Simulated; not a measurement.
# Mn4P4Li4, r2SCAN: a self-consistent calculation at fixed positions

Program: an electronic-structure code (development build), plane waves with its own PAW datasets. The cell is strained, with displaced atoms. It was generated, and needn't be a real material.

## Input

Lengths are in Å, energies in eV and positions fractional. Keys for the starting density, mixing and convergence are left out.

```yaml
crystal:
  lattice:
    - [8.284609, 0.043509, 0.104489]
    - [0.021754, 4.074537, -0.010212]
    - [0.075301, -0.014719, 6.010598]
  atoms:
    - { symbol: Mn, position: [0.002653, 0.979255, 0.023932] }
    - { symbol: Mn, position: [0.486723, 0.963459, 0.017471] }
    - { symbol: Mn, position: [0.227425, 0.511269, 0.007973] }
    - { symbol: Mn, position: [0.742629, 0.501566, 0.015623] }
    - { symbol: P, position: [0.996266, 0.445368, 0.776573] }
    - { symbol: P, position: [0.489592, 0.491313, 0.704996] }
    - { symbol: P, position: [0.243313, 0.062481, 0.249875] }
    - { symbol: P, position: [0.74802, 0.973036, 0.211457] }
    - { symbol: Li, position: [0.992086, 0.021683, 0.508973] }
    - { symbol: Li, position: [0.497644, 0.991796, 0.495688] }
    - { symbol: Li, position: [0.235389, 0.507029, 0.490331] }
    - { symbol: Li, position: [0.731055, 0.495839, 0.544479] }
kpoints:
  mp_grid: { grid: [2, 5, 3], shift: [0.0, 0.0, 0.0] }
magnetization:
  spin_polarized: false
scf:
  occupations: { method: fermi_dirac }
  lower_state_search: "off"
hamiltonian:
  pseudopotentials: { kind: paw }
  xc: r2scan
basis:
  ecutwfc: 500
```

## Result

- Free energy: -19472.1100 eV per cell, -1622.6758 eV per atom (its zero depends on the PAW datasets)
- Energy extrapolated to zero smearing: -19471.8907 eV per cell
- Valence electrons: 92
- k-points at the start of the run: 16
- Spin: not polarised

Electrons near each atom are the smooth valence density's integral over a sphere (radii in Å: Mn 1.40, P 1.39, Li 1.40). The spheres may overlap, only waves up to 11 Å⁻¹ are summed, and the values aren't ionic charges.

| Atom | Electrons |
|---|---|
| Mn 1 | 14.45 |
| Mn 2 | 14.17 |
| Mn 3 | 14.35 |
| Mn 4 | 14.40 |
| P 5 | 4.61 |
| P 6 | 4.44 |
| P 7 | 4.66 |
| P 8 | 4.73 |
| Li 9 | 2.75 |
| Li 10 | 2.90 |
| Li 11 | 2.88 |
| Li 12 | 2.86 |

Long-wave Fourier components of the smooth valence density, as its integral over the cell times exp(-iG·r), in electrons:

| h k l | d, Å | Re | Im |
|---|---|---|---|
| 1 0 0 | 8.282 | 1.43 | -1.40 |
| 0 0 1 | 6.009 | 44.3 | -4.95 |
| 1 0 1 | 4.923 | 2.59 | -0.73 |
| 1 0 -1 | 4.807 | 3.13 | 0.22 |
| 2 0 0 | 4.141 | 0.48 | -3.40 |
| 0 1 0 | 4.074 | -0.55 | 3.36 |
| 1 1 0 | 3.671 | -0.95 | -3.14 |
| 1 -1 0 | 3.640 | -0.22 | 1.25 |
| 2 0 1 | 3.451 | -1.48 | 5.29 |
| 0 1 -1 | 3.380 | -0.66 | 15.1 |
| 2 0 -1 | 3.370 | -0.17 | -9.30 |
| 0 1 1 | 3.364 | 1.28 | -4.91 |
| 1 1 1 | 3.142 | -0.56 | -0.69 |
| 1 -1 1 | 3.135 | -2.83 | -1.38 |

This state isn't known to be the ground state.
